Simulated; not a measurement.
# C5OH7Cl3, PBE: a self-consistent calculation at fixed positions

Program: an electronic-structure code (development build), plane waves with its own PAW datasets. The system is an isolated atom, molecule or cluster in a periodic box.

## Input

Lengths are in Å, energies in eV and positions fractional. Keys for the starting density, mixing and convergence are left out.

```yaml
crystal:
  lattice:
    - [11.050044, 0.0, 0.0]
    - [0.0, 10.174639, 0.0]
    - [0.0, 0.0, 13.281653]
  atoms:
    - { symbol: C, position: [0.487782711, 0.473154643, 0.66549084] }
    - { symbol: C, position: [0.487045201, 0.53327228, 0.565236257] }
    - { symbol: C, position: [0.455481938, 0.446164858, 0.47715485] }
    - { symbol: C, position: [0.459585662, 0.497028588, 0.373752262] }
    - { symbol: C, position: [0.5960658, 0.574000803, 0.361834301] }
    - { symbol: O, position: [0.609806979, 0.634053816, 0.28412492] }
    - { symbol: H, position: [0.550744498, 0.395458237, 0.656574652] }
    - { symbol: H, position: [0.52044619, 0.550443052, 0.71966064] }
    - { symbol: Cl, position: [0.336955246, 0.427528534, 0.702018823] }
    - { symbol: H, position: [0.563585018, 0.590012422, 0.543458263] }
    - { symbol: H, position: [0.403528437, 0.611202709, 0.558732895] }
    - { symbol: H, position: [0.383509741, 0.3939654, 0.492544704] }
    - { symbol: H, position: [0.528800873, 0.365946184, 0.488854297] }
    - { symbol: Cl, position: [0.351601218, 0.631451136, 0.362586826] }
    - { symbol: Cl, position: [0.446535062, 0.368952739, 0.28033936] }
    - { symbol: H, position: [0.663044754, 0.552644656, 0.421171626] }
kpoints:
  mp_grid: { grid: [1, 1, 1], shift: [0.0, 0.0, 0.0] }
magnetization:
  spin_polarized: false
scf:
  occupations: { method: fermi_dirac }
  lower_state_search: "off"
hamiltonian:
  pseudopotentials: { kind: paw }
  xc: pbe
basis:
  ecutwfc: 420
```

## Result

- Free energy: -5171.2607 eV per cell, -323.2038 eV per atom (its zero depends on the PAW datasets)
- Energy extrapolated to zero smearing: -5171.2607 eV per cell
- Valence electrons: 54
- k-points at the start of the run: 1
- Spin: not polarised

Electrons near each atom are the smooth valence density's integral over a sphere (radii in Å: C 1.06, O 0.95, H 0.66, Cl 1.28). The spheres may overlap, only waves up to 11 Å⁻¹ are summed, and the values aren't ionic charges.

| Atom | Electrons |
|---|---|
| C 1 | 4.57 |
| C 2 | 4.70 |
| C 3 | 4.85 |
| C 4 | 4.24 |
| C 5 | 4.91 |
| O 6 | 5.91 |
| H 7 | 0.92 |
| H 8 | 0.83 |
| Cl 9 | 6.32 |
| H 10 | 0.92 |
| H 11 | 0.75 |
| H 12 | 1.04 |
| H 13 | 0.81 |
| Cl 14 | 6.29 |
| Cl 15 | 6.29 |
| H 16 | 0.85 |

Long-wave Fourier components of the smooth valence density, as its integral over the cell times exp(-iG·r), in electrons:

| h k l | d, Å | Re | Im |
|---|---|---|---|
| 0 0 1 | 13.282 | -28.7 | -10.8 |
| 1 0 0 | 11.050 | -42.0 | -9.52 |
| 0 1 0 | 10.175 | -42.4 | 1.90 |
| 1 0 1 | 8.495 | 27.2 | 14.1 |
| 1 0 -1 | 8.495 | 18.8 | -3.77 |
| 0 1 1 | 8.077 | 30.5 | 3.22 |
| 0 1 -1 | 8.077 | 16.3 | -7.56 |
| 1 1 0 | 7.485 | 28.9 | 7.03 |
| 1 -1 0 | 7.485 | 37.8 | 7.63 |
| 0 0 2 | 6.641 | -10.8 | 8.04 |
| 1 1 1 | 6.521 | -26.1 | -7.37 |
| 1 1 -1 | 6.521 | -11.4 | 1.63 |
| 1 -1 1 | 6.521 | -20.0 | -9.67 |
| 1 -1 -1 | 6.521 | -18.7 | 0.21 |

This state isn't known to be the ground state.
